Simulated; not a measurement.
# Te2Ni6O12, PBE: a self-consistent calculation at fixed positions

Program: an electronic-structure code (development build), plane waves with its own PAW datasets. The cell is a slab in vacuum. It was generated, and needn't be a real material.

## Input

Lengths are in Å, energies in eV and positions fractional. Keys for the starting density, mixing and convergence are left out.

```yaml
crystal:
  lattice:
    - [5.145197, 0.0, 0.0]
    - [2.58338, 4.873716, 0.0]
    - [0.0, 0.0, 18.082904]
  atoms:
    - { symbol: Te, position: [0.284812, 0.15015, 0.000188] }
    - { symbol: Te, position: [0.934579, 0.854899, 0.239153] }
    - { symbol: Ni, position: [0.195942, 0.313927, 0.206766] }
    - { symbol: Ni, position: [0.888104, 0.954276, 0.437147] }
    - { symbol: Ni, position: [0.612311, 0.484724, 0.123002] }
    - { symbol: Ni, position: [0.228112, 0.186278, 0.380464] }
    - { symbol: Ni, position: [0.84375, 0.934928, 0.082221] }
    - { symbol: Ni, position: [0.516868, 0.644967, 0.318498] }
    - { symbol: O, position: [0.289794, 0.821146, 0.059914] }
    - { symbol: O, position: [0.93521, 0.463428, 0.30796] }
    - { symbol: O, position: [0.319341, 0.608212, 0.231098] }
    - { symbol: O, position: [0.982714, 0.311911, 0.4556] }
    - { symbol: O, position: [0.892549, 0.669882, 0.155286] }
    - { symbol: O, position: [0.463432, 0.421033, 0.383631] }
    - { symbol: O, position: [0.904714, 0.120078, 0.19314] }
    - { symbol: O, position: [0.546532, 0.848107, 0.418175] }
    - { symbol: O, position: [0.863308, 0.279406, 0.028141] }
    - { symbol: O, position: [0.47211, 0.069409, 0.264805] }
    - { symbol: O, position: [0.417712, 0.211574, 0.103448] }
    - { symbol: O, position: [0.980464, 0.94504, 0.340266] }
kpoints:
  mp_grid: { grid: [4, 4, 1], shift: [0.0, 0.5, 0.0] }
magnetization:
  spin_polarized: false
scf:
  occupations: { method: fermi_dirac }
  lower_state_search: "off"
hamiltonian:
  pseudopotentials: { kind: paw }
  xc: pbe
basis:
  ecutwfc: 420
```

## Result

- Free energy: -55781.2100 eV per cell, -2789.0605 eV per atom (its zero depends on the PAW datasets)
- Energy extrapolated to zero smearing: -55780.8204 eV per cell
- Valence electrons: 212
- k-points at the start of the run: 8
- Spin: not polarised

Electrons near each atom are the smooth valence density's integral over a sphere (radii in Å: Te 1.40, Ni 1.38, O 0.95). The spheres may overlap, only waves up to 11 Å⁻¹ are summed, and the values aren't ionic charges.

| Atom | Electrons |
|---|---|
| Te 1 | 14.11 |
| Te 2 | 15.99 |
| Ni 3 | 18.02 |
| Ni 4 | 17.31 |
| Ni 5 | 17.19 |
| Ni 6 | 17.94 |
| Ni 7 | 17.65 |
| Ni 8 | 17.95 |
| O 9 | 5.53 |
| O 10 | 5.53 |
| O 11 | 5.81 |
| O 12 | 5.42 |
| O 13 | 5.77 |
| O 14 | 5.42 |
| O 15 | 5.99 |
| O 16 | 5.43 |
| O 17 | 5.57 |
| O 18 | 5.62 |
| O 19 | 5.59 |
| O 20 | 5.70 |

Long-wave Fourier components of the smooth valence density, as its integral over the cell times exp(-iG·r), in electrons:

| h k l | d, Å | Re | Im |
|---|---|---|---|
| 0 0 1 | 18.083 | 13.8 | -138 |
| 0 0 2 | 9.041 | -8.01 | 1.33 |
| 0 0 3 | 6.028 | 12.3 | -41.3 |
| 0 1 0 | 4.874 | 19.7 | -13.8 |
| 0 1 1 | 4.706 | -4.22 | -7.85 |
| 0 1 -1 | 4.706 | -3.25 | -8.09 |
| 1 1 0 | 4.554 | -2.13 | 1.50 |
| 1 0 0 | 4.546 | 12.5 | -1.72 |
| 0 0 4 | 4.521 | -11.6 | 3.90 |
| 1 1 1 | 4.416 | 5.22 | 3.94 |
| 1 1 -1 | 4.416 | -4.15 | 4.80 |
| 1 0 1 | 4.409 | -7.50 | -3.75 |
| 1 0 -1 | 4.409 | -4.83 | 7.75 |
| 0 1 2 | 4.290 | 27.7 | -2.16 |

This state isn't known to be the ground state.
